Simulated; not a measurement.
# Sn4Pd4Tb4, PBE: a self-consistent calculation at fixed positions

Program: an electronic-structure code (development build), plane waves with its own PAW datasets. The cell is a known structure type with other elements put in, then strained and with its atoms displaced. It was generated, and needn't be a real material.

## Input

Lengths are in Å, energies in eV and positions fractional. Keys for the starting density, mixing and convergence are left out.

```yaml
crystal:
  lattice:
    - [7.192651, -0.005137, -0.015572]
    - [-0.003251, 4.648086, 0.00474]
    - [-0.01689, 0.008123, 7.977799]
  atoms:
    - { symbol: Sn, position: [0.313057, 0.224048, 0.415345] }
    - { symbol: Sn, position: [0.17793, 0.728207, 0.916359] }
    - { symbol: Sn, position: [0.803211, 0.288297, 0.077843] }
    - { symbol: Sn, position: [0.673007, 0.728809, 0.588069] }
    - { symbol: Pd, position: [0.206791, 0.255187, 0.100308] }
    - { symbol: Pd, position: [0.307389, 0.784928, 0.589056] }
    - { symbol: Pd, position: [0.72137, 0.257905, 0.419143] }
    - { symbol: Pd, position: [0.802354, 0.78389, 0.920941] }
    - { symbol: Tb, position: [0.001605, 0.271633, 0.704021] }
    - { symbol: Tb, position: [0.481471, 0.757841, 0.219072] }
    - { symbol: Tb, position: [0.521519, 0.229634, 0.805637] }
    - { symbol: Tb, position: [0.022392, 0.763663, 0.292259] }
kpoints:
  mp_grid: { grid: [3, 4, 3], shift: [0.5, 0.5, 0.5] }
magnetization:
  spin_polarized: false
scf:
  occupations: { method: fermi_dirac }
  lower_state_search: "off"
hamiltonian:
  pseudopotentials: { kind: paw }
  xc: pbe
basis:
  ecutwfc: 420
```

## Result

- Free energy: -91752.5969 eV per cell, -7646.0497 eV per atom (its zero depends on the PAW datasets)
- Energy extrapolated to zero smearing: -91750.9194 eV per cell
- Valence electrons: 204
- k-points at the start of the run: 18
- Spin: not polarised

Electrons near each atom are the smooth valence density's integral over a sphere (radii in Å: Sn 1.40, Pd 1.40, Tb 1.40). The spheres may overlap, only waves up to 11 Å⁻¹ are summed, and the values aren't ionic charges.

| Atom | Electrons |
|---|---|
| Sn 1 | 12.52 |
| Sn 2 | 12.43 |
| Sn 3 | 12.44 |
| Sn 4 | 12.45 |
| Pd 5 | 17.40 |
| Pd 6 | 17.46 |
| Pd 7 | 17.34 |
| Pd 8 | 17.42 |
| Tb 9 | 16.86 |
| Tb 10 | 16.89 |
| Tb 11 | 16.89 |
| Tb 12 | 16.87 |

Long-wave Fourier components of the smooth valence density, as its integral over the cell times exp(-iG·r), in electrons:

| h k l | d, Å | Re | Im |
|---|---|---|---|
| 0 0 1 | 7.978 | -0.33 | -1.35 |
| 1 0 0 | 7.193 | 0.02 | -1.63 |
| 1 0 -1 | 5.353 | 21.0 | 2.62 |
| 1 0 1 | 5.331 | 7.07 | 1.23 |
| 0 1 0 | 4.648 | 3.33 | -0.23 |
| 0 1 1 | 4.020 | 2.37 | 0.25 |
| 0 1 -1 | 4.013 | -7.09 | -0.90 |
| 0 0 2 | 3.989 | -2.08 | 1.06 |
| 1 -1 0 | 3.906 | -10.2 | -2.49 |
| 1 1 0 | 3.901 | 0.97 | -5.44 |
| 2 0 0 | 3.596 | -18.0 | -1.71 |
| 1 -1 -1 | 3.514 | 14.9 | 3.85 |
| 1 1 -1 | 3.506 | -11.0 | 16.0 |
| 1 1 1 | 3.504 | -14.8 | 10.1 |

This state isn't known to be the ground state.
